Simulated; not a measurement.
# OsF6K, PBEsol with spin-orbit coupling: a self-consistent calculation at fixed positions

Program: an electronic-structure code (development build), plane waves with its own PAW datasets. The cell is strained, with displaced atoms. It was generated, and needn't be a real material.

## Input

Lengths are in Å, energies in eV and positions fractional. Keys for the starting density, mixing and convergence are left out.

```yaml
crystal:
  lattice:
    - [4.970879, 0.039248, -0.160006]
    - [-0.582355, 4.756108, -0.082611]
    - [-0.783981, -0.786523, 4.9697]
  atoms:
    - { symbol: Os, position: [0.991653, 0.990081, 0.995178], spin: 2, spin_axis: [-0.15396, -0.15445, 0.97593] }
    - { symbol: F, position: [0.710988, 0.780526, 0.094358] }
    - { symbol: F, position: [0.100344, 0.731264, 0.791261] }
    - { symbol: F, position: [0.796868, 0.107287, 0.723074] }
    - { symbol: F, position: [0.282568, 0.214552, 0.901325] }
    - { symbol: F, position: [0.903624, 0.290762, 0.20264] }
    - { symbol: F, position: [0.219524, 0.887272, 0.277506] }
    - { symbol: K, position: [0.485893, 0.502738, 0.502224] }
kpoints:
  mp_grid: { grid: [4, 4, 4], shift: [0.5, 0.0, 0.5] }
magnetization:
  noncollinear: true
  spin_orbit: true
scf:
  occupations: { method: methfessel_paxton, width: 0.1593 }
hamiltonian:
  pseudopotentials: { kind: paw_fr }
  xc: pbesol
basis:
  ecutwfc: 420
```

## Result

- Free energy: -17597.2078 eV per cell, -2199.6510 eV per atom (its zero depends on the PAW datasets)
- Energy extrapolated to zero smearing: -17597.2078 eV per cell
- Valence electrons: 67
- k-points at the start of the run: 64
- Spin: spinor wavefunctions
- Total spin moment of the cell: about (0.9, 1.6, 1.9) μB

Electrons near each atom are the smooth valence density's integral over a sphere (radii in Å: Os 1.40, F 0.96, K 1.40). The spheres may overlap, only waves up to 11 Å⁻¹ are summed, and the values aren't ionic charges. The spin moments are the program's own, under a smooth weight round each atom that overlaps its neighbours', so an atom can show some of a neighbour's spin and they needn't add up to the total.

| Atom | Electrons | Spin moment (x, y, z), μB |
|---|---|---|
| Os 1 | 17.26 | 0.53, 0.96, 1.10 |
| F 2 | 6.77 | 0.09, 0.17, 0.22 |
| F 3 | 6.90 | 0.15, 0.24, 0.28 |
| F 4 | 6.85 | 0.11, 0.22, 0.23 |
| F 5 | 6.75 | 0.07, 0.13, 0.16 |
| F 6 | 6.80 | 0.12, 0.19, 0.22 |
| F 7 | 6.79 | 0.09, 0.18, 0.19 |
| K 8 | 7.79 | 0.00, 0.00, 0.00 |

Long-wave Fourier components of the smooth valence density, as the integral over the cell of the density times exp(-iG·r), in electrons:

| h k l | d, Å | Re | Im |
|---|---|---|---|
| 0 0 1 | 4.924 | 17.3 | 0.63 |
| 1 0 0 | 4.834 | 16.0 | -0.36 |
| 0 1 0 | 4.687 | 15.3 | 1.18 |
| 1 0 -1 | 3.875 | 14.9 | 0.41 |
| 0 1 -1 | 3.741 | 13.3 | -0.83 |
| 1 -1 0 | 3.640 | 13.3 | 0.43 |
| 1 1 0 | 3.144 | 16.8 | 0.32 |
| 1 0 1 | 3.140 | 16.1 | 1.91 |
| 0 1 1 | 3.130 | 16.9 | 1.53 |
| 1 1 -1 | 3.020 | 10.5 | -1.08 |
| 1 -1 -1 | 2.954 | 10.3 | -2.08 |
| 1 -1 1 | 2.901 | 10.5 | 0.95 |
| 0 0 2 | 2.462 | -2.68 | 0.14 |
| 2 0 0 | 2.417 | -2.93 | 1.87 |

This state isn't known to be the ground state.
